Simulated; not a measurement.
# Mg2Se2, r2SCAN: a self-consistent calculation at fixed positions

Program: an electronic-structure code (development build), plane waves with its own PAW datasets. The cell is a known structure type with other elements put in, at an estimated volume. It was generated, and needn't be a real material.

## Input

Lengths are in Å, energies in eV and positions fractional. Keys for the starting density, mixing and convergence are left out.

```yaml
crystal:
  lattice:
    - [2.134048, 3.696275, 0.0]
    - [-2.134048, 3.696275, 0.0]
    - [0.0, 0.0, 6.921493]
  atoms:
    - { symbol: Mg, position: [0.33333, 0.33334, 0.0] }
    - { symbol: Mg, position: [0.66666, 0.66667, 0.5] }
    - { symbol: Se, position: [0.33333, 0.33334, 0.385] }
    - { symbol: Se, position: [0.66666, 0.66667, 0.885] }
kpoints:
  mp_grid: { grid: [5, 5, 3], shift: [0.0, 0.0, 0.0] }
magnetization:
  spin_polarized: false
scf:
  occupations: { method: fermi_dirac }
  lower_state_search: "off"
hamiltonian:
  pseudopotentials: { kind: paw }
  xc: r2scan
basis:
  ecutwfc: 500
```

## Result

- Free energy: -14814.9218 eV per cell, -3703.7304 eV per atom (its zero depends on the PAW datasets)
- Energy extrapolated to zero smearing: -14814.9218 eV per cell
- Valence electrons: 52
- k-points at the start of the run: 10
- Spin: not polarised

Electrons near each atom are the smooth valence density's integral over a sphere (radii in Å: Mg 1.40, Se 1.40). The spheres may overlap, only waves up to 11 Å⁻¹ are summed, and the values aren't ionic charges.

| Atom | Electrons |
|---|---|
| Mg 1 | 8.94 |
| Mg 2 | 8.94 |
| Se 3 | 15.20 |
| Se 4 | 15.20 |

Long-wave Fourier components of the smooth valence density, as its integral over the cell times exp(-iG·r), in electrons:

| h k l | d, Å | Re | Im |
|---|---|---|---|
| 0 1 0 | 3.696 | -20.0 | 0.00 |
| 1 1 0 | 3.696 | -20.0 | 0.00 |
| 1 0 0 | 3.696 | -20.0 | 0.00 |
| 0 0 2 | 3.461 | 17.9 | 23.7 |
| 0 1 1 | 3.260 | -13.2 | 2.40 |
| 0 1 -1 | 3.260 | 13.2 | 2.40 |
| 1 0 1 | 3.260 | -13.2 | 2.40 |
| 1 0 -1 | 3.260 | 13.2 | 2.40 |
| 1 1 1 | 3.260 | 13.2 | -2.40 |
| 1 1 -1 | 3.260 | -13.2 | -2.40 |
| 0 1 2 | 2.526 | -7.78 | -9.51 |
| 0 1 -2 | 2.526 | -7.78 | 9.51 |
| 1 0 2 | 2.526 | -7.78 | -9.51 |
| 1 0 -2 | 2.526 | -7.78 | 9.51 |

This state isn't known to be the ground state.
